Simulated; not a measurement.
# OsF6K, B3LYP: a self-consistent calculation at fixed positions

Program: an electronic-structure code (development build), plane waves with its own PAW datasets. The cell matches entry 4031639 of the Crystallography Open Database, at 1.023 times its volume per atom.

## Input

Lengths are in Å, energies in eV and positions fractional. Keys for the starting density, mixing and convergence are left out.

```yaml
crystal:
  lattice:
    - [5.029386, 0.0, 0.0]
    - [-0.628608, 4.989945, 0.0]
    - [-0.628608, -0.71276, 4.938785]
  atoms:
    - { symbol: Os, position: [0.0, 0.0, 0.0] }
    - { symbol: F, position: [0.717, 0.789, 0.103] }
    - { symbol: F, position: [0.103, 0.717, 0.789] }
    - { symbol: F, position: [0.789, 0.103, 0.717] }
    - { symbol: F, position: [0.283, 0.211, 0.897] }
    - { symbol: F, position: [0.897, 0.283, 0.211] }
    - { symbol: F, position: [0.211, 0.897, 0.283] }
    - { symbol: K, position: [0.5, 0.5, 0.5] }
kpoints:
  mp_grid: { grid: [2, 2, 2], shift: [0, 0, 0] }
magnetization:
  spin_polarized: false
scf:
  occupations: { method: fermi_dirac, width: 0.0299 }
hamiltonian:
  pseudopotentials: { kind: paw }
  xc: b3lyp
basis:
  ecutwfc: 420
```

## Result

The hybrid ran on the mesh above. Its free energy and density were then corrected to a 4×4×4 mesh, by adding the change that a BLYP run showed between the two meshes.

- Free energy: -17805.4409 eV per cell, -2225.6801 eV per atom (its zero depends on the PAW datasets)
- Valence electrons: 67
- k-points at the start of the run: 4
- Spin: not polarised

Electrons near each atom are the smooth valence density's integral over a sphere (radii in Å: Os 1.40, F 0.96, K 1.40). The spheres may overlap, only waves up to 11 Å⁻¹ are summed, and the values aren't ionic charges.

| Atom | Electrons |
|---|---|
| Os 1 | 16.38 |
| F 2 | 6.79 |
| F 3 | 6.79 |
| F 4 | 6.79 |
| F 5 | 6.79 |
| F 6 | 6.79 |
| F 7 | 6.79 |
| K 8 | 7.77 |

Long-wave Fourier components of the smooth valence density, as its integral over the cell times exp(-iG·r), in electrons:

| h k l | d, Å | Re | Im |
|---|---|---|---|
| 0 0 1 | 4.939 | 16.1 | 0.00 |
| 1 0 0 | 4.939 | 16.1 | 0.00 |
| 0 1 0 | 4.939 | 16.1 | 0.00 |
| 1 0 -1 | 3.772 | 13.5 | 0.00 |
| 1 -1 0 | 3.772 | 13.5 | 0.00 |
| 0 1 -1 | 3.772 | 13.5 | 0.00 |
| 1 0 1 | 3.267 | 17.1 | 0.00 |
| 0 1 1 | 3.267 | 17.1 | 0.00 |
| 1 1 0 | 3.267 | 17.1 | 0.00 |
| 1 1 -1 | 2.998 | 10.5 | 0.00 |
| 1 -1 1 | 2.998 | 10.5 | 0.00 |
| 1 -1 -1 | 2.998 | 10.5 | 0.00 |
| 1 1 1 | 2.515 | -19.9 | 0.00 |
| 0 0 2 | 2.469 | -3.63 | 0.00 |

A later search on this cell and these settings reached a state 49 meV per atom lower, so the state above isn't the ground state.
